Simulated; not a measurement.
# CuAl15P16, PBE: a self-consistent calculation at fixed positions

Program: an electronic-structure code (development build), plane waves with its own PAW datasets. The cell is a crystal's, with a point defect. It was generated, and needn't be a real material.

## Input

Lengths are in Å, energies in eV and positions fractional. Keys for the starting density, mixing and convergence are left out.

```yaml
crystal:
  lattice:
    - [-5.48168918, 5.48168918, 5.48168918]
    - [5.48168918, -5.48168918, 5.48168918]
    - [5.48168918, 5.48168918, -5.48168918]
  atoms:
    - { symbol: Cu, position: [0.0, 0.0, 0.0], spin: 0.11 }
    - { symbol: Al, position: [0.0, 0.25, 0.75] }
    - { symbol: Al, position: [0.0, 0.5, 0.5] }
    - { symbol: Al, position: [0.0, 0.75, 0.25] }
    - { symbol: Al, position: [0.25, 0.0, 0.75] }
    - { symbol: Al, position: [0.25, 0.25, 0.5] }
    - { symbol: Al, position: [0.25, 0.5, 0.25] }
    - { symbol: Al, position: [0.25, 0.75, 0.0] }
    - { symbol: Al, position: [0.5, 0.0, 0.5] }
    - { symbol: Al, position: [0.5, 0.25, 0.25] }
    - { symbol: Al, position: [0.5, 0.5, 0.0] }
    - { symbol: Al, position: [0.5, 0.75, 0.75] }
    - { symbol: Al, position: [0.75, 0.0, 0.25] }
    - { symbol: Al, position: [0.75, 0.25, 0.0] }
    - { symbol: Al, position: [0.75, 0.5, 0.75] }
    - { symbol: Al, position: [0.75, 0.75, 0.5] }
    - { symbol: P, position: [0.247034918, 0.247034918, 0.247034918] }
    - { symbol: P, position: [0.25, 0.5, 0.0] }
    - { symbol: P, position: [0.25, 0.75, 0.75] }
    - { symbol: P, position: [0.25, 0.0, 0.5] }
    - { symbol: P, position: [0.5, 0.25, 0.0] }
    - { symbol: P, position: [0.5, 0.5, 0.75] }
    - { symbol: P, position: [0.5, 0.75, 0.5] }
    - { symbol: P, position: [0.5, 0.0, 0.25] }
    - { symbol: P, position: [0.75, 0.25, 0.75] }
    - { symbol: P, position: [0.75, 0.5, 0.5] }
    - { symbol: P, position: [0.75, 0.75, 0.25] }
    - { symbol: P, position: [0.752965082, 0.0, 0.0] }
    - { symbol: P, position: [0.0, 0.25, 0.5] }
    - { symbol: P, position: [0.0, 0.5, 0.25] }
    - { symbol: P, position: [0.0, 0.752965082, 0.0] }
    - { symbol: P, position: [0.0, 0.0, 0.752965082] }
kpoints:
  mp_grid: { grid: [3, 3, 3], shift: [0.0, 0.0, 0.0] }
magnetization:
  spin_polarized: true
scf:
  occupations: { method: gaussian, width: 0.0312 }
  lower_state_search: "off"
hamiltonian:
  pseudopotentials: { kind: paw }
  xc: pbe
basis:
  ecutwfc: 420
```

## Result

- Free energy: -26795.9650 eV per cell, -837.3739 eV per atom (its zero depends on the PAW datasets)
- Valence electrons: 144
- Spin: collinear
- Total spin moment of the cell: about 0.9 μB

Electrons near each atom are the smooth valence density's integral over a sphere (radii in Å: Cu 1.40, Al 1.40, P 1.39). The spheres may overlap, only waves up to 11 Å⁻¹ are summed, and the values aren't ionic charges. The spin moments are the program's own, from other spheres that don't overlap.

| Atom | Electrons | Spin moment, μB |
|---|---|---|
| Cu 1 | 18.66 | 0.18 |
| Al 2 | 2.30 | 0.00 |
| Al 3 | 2.31 | 0.00 |
| Al 4 | 2.30 | 0.00 |
| Al 5 | 2.30 | 0.00 |
| Al 6 | 2.30 | 0.00 |
| Al 7 | 2.30 | 0.00 |
| Al 8 | 2.30 | 0.00 |
| Al 9 | 2.31 | 0.00 |
| Al 10 | 2.30 | 0.00 |
| Al 11 | 2.31 | 0.00 |
| Al 12 | 2.30 | 0.00 |
| Al 13 | 2.30 | 0.00 |
| Al 14 | 2.30 | 0.00 |
| Al 15 | 2.30 | 0.00 |
| Al 16 | 2.30 | 0.00 |
| P 17 | 4.65 | 0.06 |
| P 18 | 4.75 | 0.01 |
| P 19 | 4.75 | 0.01 |
| P 20 | 4.75 | 0.01 |
| P 21 | 4.75 | 0.01 |
| P 22 | 4.75 | 0.01 |
| P 23 | 4.75 | 0.01 |
| P 24 | 4.75 | 0.01 |
| P 25 | 4.75 | 0.01 |
| P 26 | 4.75 | 0.01 |
| P 27 | 4.75 | 0.01 |
| P 28 | 4.65 | 0.06 |
| P 29 | 4.75 | 0.01 |
| P 30 | 4.75 | 0.01 |
| P 31 | 4.65 | 0.06 |
| P 32 | 4.65 | 0.06 |

Long-wave Fourier components of the smooth valence density, as its integral over the cell times exp(-iG·r), in electrons:

| h k l | d, Å | Re | Im |
|---|---|---|---|
| 0 0 1 | 7.752 | 16.0 | 0.00 |
| 0 1 0 | 7.752 | 16.0 | 0.00 |
| 0 1 -1 | 7.752 | 16.0 | 0.00 |
| 1 0 0 | 7.752 | 16.0 | 0.00 |
| 1 0 -1 | 7.752 | 16.0 | 0.00 |
| 1 -1 0 | 7.752 | 16.0 | 0.00 |
| 1 1 -1 | 5.482 | 15.8 | 0.00 |
| 1 -1 1 | 5.482 | 15.8 | 0.00 |
| 1 -1 -1 | 5.482 | 15.8 | 0.00 |
| 1 -2 1 | 4.476 | 15.4 | -0.13 |
| 0 1 -2 | 4.476 | 15.4 | -0.13 |
| 0 2 -1 | 4.476 | 15.4 | 0.13 |
| 1 0 -2 | 4.476 | 15.4 | -0.13 |
| 1 1 0 | 4.476 | 15.4 | -0.13 |

This state isn't known to be the ground state.
